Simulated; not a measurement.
# Cs2OCl6Na, a composed functional: a self-consistent calculation at fixed positions

Program: an electronic-structure code (development build), plane waves with its own PAW datasets. The cell is a known structure type with other elements put in, at an estimated volume. It was generated, and needn't be a real material.

## Input

Lengths are in Å, energies in eV and positions fractional. Keys for the starting density, mixing and convergence are left out.

```yaml
crystal:
  lattice:
    - [0.0, 5.160871, 5.160871]
    - [5.160871, 0.0, 5.160871]
    - [5.160871, 5.160871, 0.0]
  atoms:
    - { symbol: Cs, position: [0.75, 0.75, 0.75] }
    - { symbol: Cs, position: [0.25, 0.25, 0.25] }
    - { symbol: O, position: [0.0, 0.0, 0.0] }
    - { symbol: Cl, position: [0.7696, 0.7696, 0.2304] }
    - { symbol: Cl, position: [0.2304, 0.2304, 0.7696] }
    - { symbol: Cl, position: [0.2304, 0.7696, 0.7696] }
    - { symbol: Cl, position: [0.7696, 0.2304, 0.2304] }
    - { symbol: Cl, position: [0.7696, 0.2304, 0.7696] }
    - { symbol: Cl, position: [0.2304, 0.7696, 0.2304] }
    - { symbol: Na, position: [0.5, 0.5, 0.5] }
kpoints:
  mp_grid: { grid: [3, 3, 3], shift: [0.0, 0.0, 0.0] }
magnetization:
  spin_polarized: false
scf:
  occupations: { method: fermi_dirac }
  lower_state_search: "off"
hamiltonian:
  pseudopotentials: { kind: paw }
  xc: { exchange: r2scan, correlation: pbe }
basis:
  ecutwfc: 500
```

## Result

- Free energy: -19936.0045 eV per cell, -1993.6004 eV per atom (its zero depends on the PAW datasets)
- Energy extrapolated to zero smearing: -19935.9199 eV per cell
- Valence electrons: 75
- k-points at the start of the run: 4
- Spin: not polarised

Electrons near each atom are the smooth valence density's integral over a sphere (radii in Å: Cs 1.40, O 0.95, Cl 1.28, Na 1.40). The spheres may overlap, only waves up to 11 Å⁻¹ are summed, and the values aren't ionic charges.

| Atom | Electrons |
|---|---|
| Cs 1 | 6.70 |
| Cs 2 | 6.70 |
| O 3 | 5.11 |
| Cl 4 | 6.09 |
| Cl 5 | 6.09 |
| Cl 6 | 6.09 |
| Cl 7 | 6.09 |
| Cl 8 | 6.09 |
| Cl 9 | 6.09 |
| Na 10 | 8.24 |

Long-wave Fourier components of the smooth valence density, as its integral over the cell times exp(-iG·r), in electrons:

| h k l | d, Å | Re | Im |
|---|---|---|---|
| 0 0 1 | 5.959 | 1.80 | 0.00 |
| 0 1 0 | 5.959 | 1.80 | 0.00 |
| 1 0 0 | 5.959 | 1.80 | 0.00 |
| 1 1 1 | 5.959 | 1.80 | 0.00 |
| 0 1 1 | 5.161 | 12.6 | 0.00 |
| 1 0 1 | 5.161 | 12.6 | 0.00 |
| 1 1 0 | 5.161 | 12.6 | 0.00 |
| 1 2 1 | 3.649 | 11.6 | 0.00 |
| 2 1 1 | 3.649 | 11.6 | 0.00 |
| 0 1 -1 | 3.649 | 11.6 | 0.00 |
| 1 0 -1 | 3.649 | 11.6 | 0.00 |
| 1 1 2 | 3.649 | 11.6 | 0.00 |
| 1 -1 0 | 3.649 | 11.6 | 0.00 |
| 0 1 2 | 3.112 | -3.33 | 0.00 |

This state isn't known to be the ground state.
